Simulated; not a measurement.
# Cu6Sn2, PBE: a self-consistent calculation at fixed positions

Program: an electronic-structure code (development build), plane waves with its own PAW datasets. The cell is a known structure type with other elements put in, at an estimated volume. It was generated, and needn't be a real material.

## Input

Lengths are in Å, energies in eV and positions fractional. Keys for the starting density, mixing and convergence are left out.

```yaml
crystal:
  lattice:
    - [5.433112, 0.0, 0.0]
    - [0.0, 4.35177, 0.0]
    - [0.0, 0.0, 4.719652]
  atoms:
    - { symbol: Cu, position: [0.0, 0.25, 0.6631], spin: 1, spin_axis: [0.76111, -0.647, 0.04571] }
    - { symbol: Cu, position: [0.5, 0.25, 0.6631], spin: 1, spin_axis: [0.97722, 0.21052, 0.02694] }
    - { symbol: Cu, position: [0.5, 0.75, 0.3369], spin: 1, spin_axis: [0.8648, -0.49474, 0.08573] }
    - { symbol: Cu, position: [0.0, 0.75, 0.3369], spin: 1, spin_axis: [0.03126, 0.53278, 0.84568] }
    - { symbol: Cu, position: [0.25, 0.75, 0.8277], spin: 1, spin_axis: [-0.91864, -0.32229, -0.22852] }
    - { symbol: Cu, position: [0.75, 0.25, 0.1723], spin: 1, spin_axis: [-0.04249, -0.98715, 0.15406] }
    - { symbol: Sn, position: [0.25, 0.25, 0.1687] }
    - { symbol: Sn, position: [0.75, 0.75, 0.8313] }
kpoints:
  mp_grid: { grid: [4, 4, 4], shift: [0.0, 0.5, 0.5] }
magnetization:
  noncollinear: true
  spin_orbit: false
scf:
  occupations: { method: fermi_dirac, width: 0.102 }
hamiltonian:
  pseudopotentials: { kind: paw }
  xc: pbe
basis:
  ecutwfc: 420
```

## Result

- Free energy: -51799.1819 eV per cell, -6474.8977 eV per atom (its zero depends on the PAW datasets)
- Energy extrapolated to zero smearing: -51799.1265 eV per cell
- Valence electrons: 142
- k-points at the start of the run: 32
- Spin: spinor wavefunctions, with every site's spin moment under 0.01 μB

Electrons near each atom are the smooth valence density's integral over a sphere (radii in Å: Cu 1.40, Sn 1.40). The spheres may overlap, only waves up to 11 Å⁻¹ are summed, and the values aren't ionic charges.

| Atom | Electrons |
|---|---|
| Cu 1 | 18.73 |
| Cu 2 | 18.73 |
| Cu 3 | 18.73 |
| Cu 4 | 18.73 |
| Cu 5 | 18.69 |
| Cu 6 | 18.69 |
| Sn 7 | 12.49 |
| Sn 8 | 12.49 |

Long-wave Fourier components of the smooth valence density, as its integral over the cell times exp(-iG·r), in electrons:

| h k l | d, Å | Re | Im |
|---|---|---|---|
| 0 0 1 | 4.720 | -8.59 | 0.00 |
| 1 0 1 | 3.563 | 11.3 | 0.00 |
| 1 0 -1 | 3.563 | -11.3 | 0.00 |
| 1 1 0 | 3.397 | 12.7 | 0.00 |
| 1 -1 0 | 3.397 | -12.7 | 0.00 |
| 0 1 1 | 3.199 | 9.76 | 0.00 |
| 0 1 -1 | 3.199 | -9.76 | 0.00 |
| 1 1 1 | 2.757 | 5.74 | 0.00 |
| 1 1 -1 | 2.757 | 5.74 | 0.00 |
| 1 -1 1 | 2.757 | -5.74 | 0.00 |
| 1 -1 -1 | 2.757 | -5.74 | 0.00 |
| 2 0 0 | 2.717 | 12.9 | 0.00 |
| 0 0 2 | 2.360 | -44.5 | 0.00 |
| 2 0 1 | 2.354 | -44.7 | 0.00 |

This state isn't known to be the ground state.
